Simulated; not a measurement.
# Co10Ga3Pr, PBE: a self-consistent calculation at fixed positions

Program: an electronic-structure code (development build), plane waves with its own PAW datasets. The system is an isolated atom, molecule or cluster in a periodic box.

## Input

Lengths are in Å, energies in eV and positions fractional. Keys for the starting density, mixing and convergence are left out.

```yaml
crystal:
  lattice:
    - [15.422446, 0.0, 0.0]
    - [0.0, 15.422446, 0.0]
    - [0.0, 0.0, 15.422446]
  atoms:
    - { symbol: Co, position: [0.342310217, 0.373025335, 0.499138218] }
    - { symbol: Ga, position: [0.342310217, 0.5, 0.414252687] }
    - { symbol: Co, position: [0.342310217, 0.626974665, 0.499138218] }
    - { symbol: Co, position: [0.421155109, 0.373025335, 0.363407546] }
    - { symbol: Co, position: [0.578844891, 0.373025335, 0.363407546] }
    - { symbol: Co, position: [0.5, 0.373025335, 0.658567896] }
    - { symbol: Co, position: [0.657689783, 0.373025335, 0.499138218] }
    - { symbol: Ga, position: [0.5, 0.5, 0.312562406] }
    - { symbol: Ga, position: [0.657689783, 0.5, 0.414252687] }
    - { symbol: Co, position: [0.421155109, 0.626974665, 0.363407546] }
    - { symbol: Co, position: [0.578844891, 0.626974665, 0.363407546] }
    - { symbol: Co, position: [0.5, 0.626974665, 0.658567896] }
    - { symbol: Co, position: [0.657689783, 0.626974665, 0.499138218] }
    - { symbol: Pr, position: [0.5, 0.5, 0.5] }
kpoints:
  mp_grid: { grid: [1, 1, 1], shift: [0.0, 0.0, 0.0] }
magnetization:
  spin_polarized: false
scf:
  occupations: { method: fermi_dirac }
  lower_state_search: "off"
hamiltonian:
  pseudopotentials: { kind: paw }
  xc: pbe
basis:
  ecutwfc: 420
```

## Result

- Free energy: -69513.1202 eV per cell, -4965.2229 eV per atom (its zero depends on the PAW datasets)
- Energy extrapolated to zero smearing: -69511.9381 eV per cell
- Valence electrons: 222
- k-points at the start of the run: 1
- Spin: not polarised

Electrons near each atom are the smooth valence density's integral over a sphere (radii in Å: Co 1.39, Ga 1.40, Pr 1.40). The spheres may overlap, only waves up to 11 Å⁻¹ are summed, and the values aren't ionic charges.

| Atom | Electrons |
|---|---|
| Co 1 | 16.16 |
| Ga 2 | 12.23 |
| Co 3 | 16.16 |
| Co 4 | 16.40 |
| Co 5 | 16.40 |
| Co 6 | 15.83 |
| Co 7 | 16.16 |
| Ga 8 | 12.16 |
| Ga 9 | 12.23 |
| Co 10 | 16.40 |
| Co 11 | 16.40 |
| Co 12 | 15.83 |
| Co 13 | 16.16 |
| Pr 14 | 10.51 |

Long-wave Fourier components of the smooth valence density, as its integral over the cell times exp(-iG·r), in electrons:

| h k l | d, Å | Re | Im |
|---|---|---|---|
| 0 0 1 | 15.422 | -169 | -48.0 |
| 0 1 0 | 15.422 | -168 | 0.00 |
| 1 0 0 | 15.422 | -169 | 0.00 |
| 0 1 1 | 10.905 | 127 | 40.4 |
| 0 1 -1 | 10.905 | 127 | -40.4 |
| 1 0 1 | 10.905 | 121 | 35.2 |
| 1 0 -1 | 10.905 | 121 | -35.2 |
| 1 1 0 | 10.905 | 128 | 0.00 |
| 1 -1 0 | 10.905 | 128 | 0.00 |
| 1 1 1 | 8.904 | -91.7 | -29.8 |
| 1 1 -1 | 8.904 | -91.7 | 29.8 |
| 1 -1 1 | 8.904 | -91.7 | -29.8 |
| 1 -1 -1 | 8.904 | -91.7 | 29.8 |
| 0 0 2 | 7.711 | 56.2 | 65.3 |

This state isn't known to be the ground state.
